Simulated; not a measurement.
# Mg4Pd4Eu4, PBE: a self-consistent calculation at fixed positions

Program: an electronic-structure code (development build), plane waves with its own PAW datasets. The cell is strained, with displaced atoms. It was generated, and needn't be a real material.

## Input

Lengths are in Å, energies in eV and positions fractional. Keys for the starting density, mixing and convergence are left out.

```yaml
crystal:
  lattice:
    - [7.673188, -0.062029, 0.175646]
    - [-0.036227, 4.281913, 0.00084]
    - [0.201839, 0.001653, 8.656909]
  atoms:
    - { symbol: Mg, position: [0.129977, 0.268683, 0.055829] }
    - { symbol: Mg, position: [0.376237, 0.719553, 0.578017] }
    - { symbol: Mg, position: [0.613738, 0.294154, 0.456736] }
    - { symbol: Mg, position: [0.836633, 0.733272, 0.939397] }
    - { symbol: Pd, position: [0.248848, 0.276525, 0.383109] }
    - { symbol: Pd, position: [0.216004, 0.744347, 0.883522] }
    - { symbol: Pd, position: [0.786346, 0.224934, 0.121531] }
    - { symbol: Pd, position: [0.712141, 0.72264, 0.649744] }
    - { symbol: Eu, position: [0.008372, 0.271971, 0.672312] }
    - { symbol: Eu, position: [0.498724, 0.774304, 0.183293] }
    - { symbol: Eu, position: [0.535605, 0.259228, 0.820469] }
    - { symbol: Eu, position: [0.963094, 0.727389, 0.308779] }
kpoints:
  mp_grid: { grid: [3, 4, 2], shift: [0.5, 0.5, 0.0] }
magnetization:
  spin_polarized: false
scf:
  occupations: { method: fermi_dirac }
  lower_state_search: "off"
hamiltonian:
  pseudopotentials: { kind: paw }
  xc: pbe
basis:
  ecutwfc: 420
```

## Result

- Free energy: -70632.5743 eV per cell, -5886.0479 eV per atom (its zero depends on the PAW datasets)
- Energy extrapolated to zero smearing: -70630.7898 eV per cell
- Valence electrons: 180
- k-points at the start of the run: 12
- Spin: not polarised

Electrons near each atom are the smooth valence density's integral over a sphere (radii in Å: Mg 1.40, Pd 1.40, Eu 1.40). The spheres may overlap, only waves up to 11 Å⁻¹ are summed, and the values aren't ionic charges.

| Atom | Electrons |
|---|---|
| Mg 1 | 9.05 |
| Mg 2 | 9.03 |
| Mg 3 | 9.03 |
| Mg 4 | 9.11 |
| Pd 5 | 17.22 |
| Pd 6 | 17.23 |
| Pd 7 | 17.34 |
| Pd 8 | 17.37 |
| Eu 9 | 14.71 |
| Eu 10 | 14.71 |
| Eu 11 | 14.79 |
| Eu 12 | 14.73 |

Long-wave Fourier components of the smooth valence density, as its integral over the cell times exp(-iG·r), in electrons:

| h k l | d, Å | Re | Im |
|---|---|---|---|
| 0 0 1 | 8.650 | 2.61 | 3.22 |
| 1 0 0 | 7.666 | 1.01 | 6.19 |
| 1 0 1 | 5.873 | 4.14 | -1.15 |
| 1 0 -1 | 5.610 | 7.93 | 8.48 |
| 0 0 2 | 4.325 | -9.44 | -3.16 |
| 0 1 0 | 4.282 | -11.1 | 0.20 |
| 1 0 2 | 3.844 | 33.6 | -5.97 |
| 0 1 1 | 3.839 | -0.26 | -0.53 |
| 0 1 -1 | 3.836 | 15.9 | 8.31 |
| 2 0 0 | 3.833 | -9.79 | -7.83 |
| 1 -1 0 | 3.765 | 0.93 | 6.66 |
| 1 1 0 | 3.712 | -4.27 | -3.22 |
| 1 0 -2 | 3.695 | -32.0 | -9.28 |
| 2 0 1 | 3.566 | 6.12 | -2.16 |

This state isn't known to be the ground state.
